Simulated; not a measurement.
# Ni5Al6H2, PBE +U: a self-consistent calculation at fixed positions

Program: an electronic-structure code (development build), plane waves with its own PAW datasets. The cell is a known structure type with other elements put in, at an estimated volume. It was generated, and needn't be a real material.

## Input

Lengths are in Å, energies in eV and positions fractional. Keys for the starting density, mixing and convergence are left out.

```yaml
crystal:
  lattice:
    - [3.13594212, 0.0, 0.0]
    - [-1.56797056, 2.71580608, 0.0]
    - [0.0, 0.0, 15.47285169]
  atoms:
    - { symbol: Ni, position: [0.6667, 0.3333, 0.1667], spin: 2.0 }
    - { symbol: Ni, position: [0.3333, 0.6667, 0.8333], spin: 2.0 }
    - { symbol: Al, position: [0.6667, 0.3333, 0.9167] }
    - { symbol: Al, position: [0.3333, 0.6667, 0.0833] }
    - { symbol: Al, position: [0.6667, 0.3333, 0.407] }
    - { symbol: Al, position: [0.3333, 0.6667, 0.593] }
    - { symbol: Ni, position: [0.0, 0.0, 0.0], spin: 2.0 }
    - { symbol: Al, position: [0.0, 0.0, 0.7502] }
    - { symbol: Al, position: [0.0, 0.0, 0.2498] }
    - { symbol: H, position: [0.6667, 0.3333, 0.4732] }
    - { symbol: H, position: [0.3333, 0.6667, 0.5268] }
    - { symbol: Ni, position: [0.3333, 0.6667, 0.3332], spin: 2.0 }
    - { symbol: Ni, position: [0.6667, 0.3333, 0.6668], spin: 2.0 }
kpoints:
  mp_grid: { grid: [7, 7, 2], shift: [0.0, 0.0, 0.5] }
magnetization:
  spin_polarized: true
scf:
  occupations: { method: fermi_dirac, width: 0.0559 }
  lower_state_search: "off"
hamiltonian:
  pseudopotentials: { kind: paw }
  xc: pbe
  hubbard:
    projectors: all-electron-ortho-atomic
    sites: [{ species: Ni, l: d, u_eff: 4.27 }]
basis:
  ecutwfc: 420
```

## Result

- Free energy: -32430.5982 eV per cell, -2494.6614 eV per atom (its zero depends on the PAW datasets)
- Energy extrapolated to zero smearing: -32430.5841 eV per cell
- Valence electrons: 110
- k-points at the start of the run: 28
- Spin: collinear, with every site's spin moment under 0.01 μB

Electrons near each atom are the smooth valence density's integral over a sphere (radii in Å: Ni 1.38, Al 1.40, H 0.66). The spheres may overlap, only waves up to 11 Å⁻¹ are summed, and the values aren't ionic charges.

| Atom | Electrons |
|---|---|
| Ni 1 | 18.55 |
| Ni 2 | 18.55 |
| Al 3 | 3.02 |
| Al 4 | 3.02 |
| Al 5 | 3.52 |
| Al 6 | 3.52 |
| Ni 7 | 18.55 |
| Al 8 | 3.04 |
| Al 9 | 3.04 |
| H 10 | 0.95 |
| H 11 | 0.95 |
| Ni 12 | 18.69 |
| Ni 13 | 18.69 |

Long-wave Fourier components of the smooth valence density, as its integral over the cell times exp(-iG·r), in electrons:

| h k l | d, Å | Re | Im |
|---|---|---|---|
| 0 0 1 | 15.473 | 16.0 | 0.00 |
| 0 0 2 | 7.736 | -15.9 | 0.00 |
| 0 0 3 | 5.158 | 15.3 | 0.00 |
| 0 0 4 | 3.868 | -14.2 | 0.00 |
| 0 0 5 | 3.095 | 12.9 | 0.00 |
| 1 0 0 | 2.716 | -13.9 | 0.00 |
| 0 1 0 | 2.716 | -13.9 | 0.00 |
| 1 -1 0 | 2.716 | -13.9 | 0.00 |
| 1 0 1 | 2.675 | 14.0 | 0.00 |
| 1 0 -1 | 2.675 | 13.5 | 0.00 |
| 0 1 1 | 2.675 | 13.5 | 0.00 |
| 0 1 -1 | 2.675 | 14.0 | 0.00 |
| 1 -1 1 | 2.675 | 13.5 | 0.00 |
| 1 -1 -1 | 2.675 | 14.0 | 0.00 |

This state isn't known to be the ground state.
